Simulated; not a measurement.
# ScInAg2, RPBE: a self-consistent calculation at fixed positions

Program: an electronic-structure code (development build), plane waves with its own PAW datasets. The cell is a known structure type with other elements put in, at an estimated volume, with no exact symmetry. It was generated, and needn't be a real material.

## Input

Lengths are in Å, energies in eV and positions fractional. Keys for the starting density, mixing and convergence are left out.

```yaml
crystal:
  lattice:
    - [-0.04915431, 3.3481362, 3.28460067]
    - [3.46901336, -0.09084719, 3.32629457]
    - [3.41782007, 3.33863579, -0.0396539]
  atoms:
    - { symbol: Sc, position: [0.502431, 0.497278, 0.498747] }
    - { symbol: In, position: [0.010298, 0.985988, 0.996279] }
    - { symbol: Ag, position: [0.256089, 0.25308, 0.244495] }
    - { symbol: Ag, position: [0.743538, 0.764734, 0.744659] }
kpoints:
  mp_grid: { grid: [5, 5, 5], shift: [0.5, 0.5, 0.5] }
magnetization:
  spin_polarized: false
scf:
  occupations: { method: fermi_dirac, width: 0.0757 }
  lower_state_search: "off"
hamiltonian:
  pseudopotentials: { kind: paw }
  xc: rpbe
basis:
  ecutwfc: 420
```

## Result

- Free energy: -22944.6025 eV per cell, -5736.1506 eV per atom (its zero depends on the PAW datasets)
- Energy extrapolated to zero smearing: -22944.5874 eV per cell
- Valence electrons: 62
- k-points at the start of the run: 63
- Spin: not polarised

Electrons near each atom are the smooth valence density's integral over a sphere (radii in Å: Sc 1.40, In 1.40, Ag 1.40). The spheres may overlap, only waves up to 11 Å⁻¹ are summed, and the values aren't ionic charges.

| Atom | Electrons |
|---|---|
| Sc 1 | 9.46 |
| In 2 | 11.52 |
| Ag 3 | 18.14 |
| Ag 4 | 18.15 |

Long-wave Fourier components of the smooth valence density, as the integral over the cell of the density times exp(-iG·r), in electrons:

| h k l | d, Å | Re | Im |
|---|---|---|---|
| 0 1 0 | 3.988 | 2.66 | 0.62 |
| 1 0 0 | 3.921 | 0.41 | -0.48 |
| 0 0 1 | 3.911 | 1.61 | 0.16 |
| 1 1 1 | 3.848 | 1.64 | 0.35 |
| 0 1 1 | 3.467 | -12.2 | 1.73 |
| 1 0 1 | 3.387 | -12.1 | -1.36 |
| 1 1 0 | 3.325 | -12.0 | 1.69 |
| 1 -1 0 | 2.459 | 32.4 | 0.11 |
| 0 1 -1 | 2.402 | 31.7 | -1.43 |
| 1 2 1 | 2.400 | 31.6 | -0.65 |
| 1 0 -1 | 2.400 | 31.7 | -1.32 |
| 1 1 2 | 2.388 | 31.6 | 0.78 |
| 2 1 1 | 2.344 | 30.9 | -0.53 |
| 0 2 1 | 2.100 | -0.72 | 0.93 |

This state isn't known to be the ground state.
